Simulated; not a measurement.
# H6O4W2, PBE: a self-consistent calculation at fixed positions

Program: an electronic-structure code (development build), plane waves with its own PAW datasets. The cell is a known structure type with other elements put in, at an estimated volume. It was generated, and needn't be a real material.

## Input

Lengths are in Å, energies in eV and positions fractional. Keys for the starting density, mixing and convergence are left out.

```yaml
crystal:
  lattice:
    - [3.798761, 4.257499, 0.0]
    - [3.798761, -4.257499, 0.0]
    - [1.140886, 0.0, -3.084233]
  atoms:
    - { symbol: H, position: [0.225, 0.989, 0.996] }
    - { symbol: H, position: [0.011, 0.775, 0.004] }
    - { symbol: H, position: [0.775, 0.011, 0.004] }
    - { symbol: H, position: [0.989, 0.225, 0.996] }
    - { symbol: O, position: [0.2066, 0.7934, 0.0] }
    - { symbol: O, position: [0.7934, 0.2066, 0.0] }
    - { symbol: W, position: [0.3474, 0.6526, 0.5] }
    - { symbol: W, position: [0.6526, 0.3474, 0.5] }
    - { symbol: H, position: [0.237, 0.237, 0.369] }
    - { symbol: H, position: [0.763, 0.763, 0.631] }
    - { symbol: O, position: [0.2857, 0.2857, 0.6048] }
    - { symbol: O, position: [0.7143, 0.7143, 0.3952] }
kpoints:
  mp_grid: { grid: [4, 4, 6], shift: [0.0, 0.0, 0.0] }
magnetization:
  spin_polarized: false
scf:
  occupations: { method: fermi_dirac, width: 0.0492 }
  lower_state_search: "off"
hamiltonian:
  pseudopotentials: { kind: paw }
  xc: pbe
basis:
  ecutwfc: 420
```

## Result

- Free energy: -23122.0552 eV per cell, -1926.8379 eV per atom (its zero depends on the PAW datasets)
- Energy extrapolated to zero smearing: -23122.0197 eV per cell
- Valence electrons: 58
- k-points at the start of the run: 34
- Spin: not polarised

Electrons near each atom are the smooth valence density's integral over a sphere (radii in Å: H 0.66, O 0.95, W 1.40). The spheres may overlap, only waves up to 11 Å⁻¹ are summed, and the values aren't ionic charges.

| Atom | Electrons |
|---|---|
| H 1 | 0.77 |
| H 2 | 0.77 |
| H 3 | 0.77 |
| H 4 | 0.77 |
| O 5 | 5.95 |
| O 6 | 5.95 |
| W 7 | 12.84 |
| W 8 | 12.84 |
| H 9 | 1.06 |
| H 10 | 1.06 |
| O 11 | 5.94 |
| O 12 | 5.94 |

Long-wave Fourier components of the smooth valence density, as its integral over the cell times exp(-iG·r), in electrons:

| h k l | d, Å | Re | Im |
|---|---|---|---|
| 0 1 0 | 5.465 | -10.6 | 0.00 |
| 1 0 0 | 5.465 | -10.6 | 0.00 |
| 1 -1 0 | 4.258 | -3.38 | 0.00 |
| 1 1 0 | 3.563 | 17.5 | 0.00 |
| 0 0 1 | 3.084 | -11.7 | 0.00 |
| 0 1 1 | 3.057 | 18.2 | 0.00 |
| 1 0 1 | 3.057 | 18.2 | 0.00 |
| 1 1 1 | 2.878 | -0.59 | 0.00 |
| 0 2 0 | 2.732 | -19.7 | 0.00 |
| 2 0 0 | 2.732 | -19.7 | 0.00 |
| 1 -2 0 | 2.637 | 3.61 | 0.00 |
| 2 -1 0 | 2.637 | 3.61 | 0.00 |
| 1 -1 1 | 2.498 | -9.22 | 0.00 |
| 1 -1 -1 | 2.498 | -9.22 | 0.00 |

This state isn't known to be the ground state.
